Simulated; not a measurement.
# Ge3Yb3Ag3, PBE: a self-consistent calculation at fixed positions

Program: an electronic-structure code (development build), plane waves with its own PAW datasets. The cell is disordered. It was generated, and needn't be a real material.

## Input

Lengths are in Å, energies in eV and positions fractional. Keys for the starting density, mixing and convergence are left out.

```yaml
crystal:
  lattice:
    - [5.345907, 0.590943, -0.615497]
    - [0.004927, 6.553623, -0.606435]
    - [0.210513, 0.529119, 5.752188]
  atoms:
    - { symbol: Ge, position: [0.419675, 0.393032, 0.060369] }
    - { symbol: Yb, position: [0.340995, 0.986314, 0.755154] }
    - { symbol: Yb, position: [0.930123, 0.230526, 0.065263] }
    - { symbol: Yb, position: [0.846385, 0.705592, 0.869022] }
    - { symbol: Ge, position: [0.898307, 0.600048, 0.335575] }
    - { symbol: Ge, position: [0.745924, 0.964602, 0.389525] }
    - { symbol: Ag, position: [0.202087, 0.420186, 0.644636] }
    - { symbol: Ag, position: [0.679275, 0.33574, 0.540411] }
    - { symbol: Ag, position: [0.225729, 0.848037, 0.271692] }
kpoints:
  mp_grid: { grid: [4, 3, 3], shift: [0.5, 0.0, 0.0] }
magnetization:
  spin_polarized: false
scf:
  occupations: { method: fermi_dirac }
  lower_state_search: "off"
hamiltonian:
  pseudopotentials: { kind: paw }
  xc: pbe
basis:
  ecutwfc: 420
```

## Result

- Free energy: -77041.8968 eV per cell, -8560.2108 eV per atom (its zero depends on the PAW datasets)
- Energy extrapolated to zero smearing: -77041.7506 eV per cell
- Valence electrons: 171
- k-points at the start of the run: 18
- Spin: not polarised

Electrons near each atom are the smooth valence density's integral over a sphere (radii in Å: Ge 1.40, Yb 1.40, Ag 1.40). The spheres may overlap, only waves up to 11 Å⁻¹ are summed, and the values aren't ionic charges.

| Atom | Electrons |
|---|---|
| Ge 1 | 12.76 |
| Yb 2 | 22.06 |
| Yb 3 | 22.13 |
| Yb 4 | 22.11 |
| Ge 5 | 13.14 |
| Ge 6 | 12.95 |
| Ag 7 | 18.24 |
| Ag 8 | 18.16 |
| Ag 9 | 18.10 |

Long-wave Fourier components of the smooth valence density, as its integral over the cell times exp(-iG·r), in electrons:

| h k l | d, Å | Re | Im |
|---|---|---|---|
| 0 1 0 | 6.534 | -3.62 | -5.52 |
| 0 0 1 | 5.767 | 1.25 | 5.72 |
| 1 0 0 | 5.362 | 18.5 | 4.90 |
| 1 1 0 | 4.413 | -9.06 | -3.51 |
| 0 1 1 | 4.340 | 5.02 | -4.25 |
| 0 1 -1 | 4.308 | -1.63 | 1.52 |
| 1 0 -1 | 4.066 | 0.76 | 11.6 |
| 1 -1 0 | 3.921 | -11.6 | -21.2 |
| 1 0 1 | 3.801 | 23.8 | -14.9 |
| 1 1 -1 | 3.594 | -2.96 | 19.3 |
| 1 1 1 | 3.422 | 1.12 | -44.6 |
| 1 -1 -1 | 3.327 | 7.84 | -1.94 |
| 0 2 0 | 3.267 | -3.30 | 29.8 |
| 1 -1 1 | 3.164 | 28.4 | 11.9 |

This state isn't known to be the ground state.
